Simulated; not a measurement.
# Gd2Ga4, PBE: a self-consistent calculation at fixed positions

Program: an electronic-structure code (development build), plane waves with its own PAW datasets. The cell is strained, with displaced atoms. It was generated, and needn't be a real material.

## Input

Lengths are in Å, energies in eV and positions fractional. Keys for the starting density, mixing and convergence are left out.

```yaml
crystal:
  lattice:
    - [4.321452, -0.019858, -0.004991]
    - [-2.177924, 3.595108, -0.048568]
    - [-0.009779, -0.115525, 8.03201]
  atoms:
    - { symbol: Gd, position: [0.015057, 0.051105, 0.014889] }
    - { symbol: Gd, position: [0.955017, 0.007978, 0.503892] }
    - { symbol: Ga, position: [0.287772, 0.625072, 0.265882] }
    - { symbol: Ga, position: [0.405326, 0.711668, 0.747723] }
    - { symbol: Ga, position: [0.599, 0.296975, 0.224439] }
    - { symbol: Ga, position: [0.720152, 0.42079, 0.740961] }
kpoints:
  mp_grid: { grid: [5, 5, 3], shift: [0.5, 0.0, 0.0] }
magnetization:
  spin_polarized: false
scf:
  occupations: { method: fermi_dirac }
  lower_state_search: "off"
hamiltonian:
  pseudopotentials: { kind: paw }
  xc: pbe
basis:
  ecutwfc: 420
```

## Result

- Free energy: -33785.2591 eV per cell, -5630.8765 eV per atom (its zero depends on the PAW datasets)
- Energy extrapolated to zero smearing: -33784.4069 eV per cell
- Valence electrons: 88
- k-points at the start of the run: 38
- Spin: not polarised

Electrons near each atom are the smooth valence density's integral over a sphere (radii in Å: Gd 1.40, Ga 1.40). The spheres may overlap, only waves up to 11 Å⁻¹ are summed, and the values aren't ionic charges.

| Atom | Electrons |
|---|---|
| Gd 1 | 15.89 |
| Gd 2 | 15.87 |
| Ga 3 | 12.31 |
| Ga 4 | 12.32 |
| Ga 5 | 12.32 |
| Ga 6 | 12.31 |

Long-wave Fourier components of the smooth valence density, as its integral over the cell times exp(-iG·r), in electrons:

| h k l | d, Å | Re | Im |
|---|---|---|---|
| 0 0 1 | 8.030 | -0.20 | -0.94 |
| 0 0 2 | 4.015 | -15.2 | -5.81 |
| 1 -1 0 | 3.716 | 8.51 | 5.73 |
| 1 0 0 | 3.685 | 3.12 | 2.60 |
| 0 1 0 | 3.584 | 2.34 | -1.98 |
| 1 -1 1 | 3.389 | -0.03 | -2.12 |
| 1 0 -1 | 3.371 | 7.66 | -2.33 |
| 1 -1 -1 | 3.357 | 1.07 | -4.13 |
| 1 0 1 | 3.328 | -8.54 | -3.47 |
| 0 1 -1 | 3.308 | 7.57 | -3.12 |
| 0 1 1 | 3.238 | -7.22 | -6.91 |
| 1 -1 2 | 2.745 | 26.8 | 4.04 |
| 1 0 -2 | 2.738 | 32.0 | 1.68 |
| 0 1 -2 | 2.712 | 40.9 | -4.20 |

This state isn't known to be the ground state.
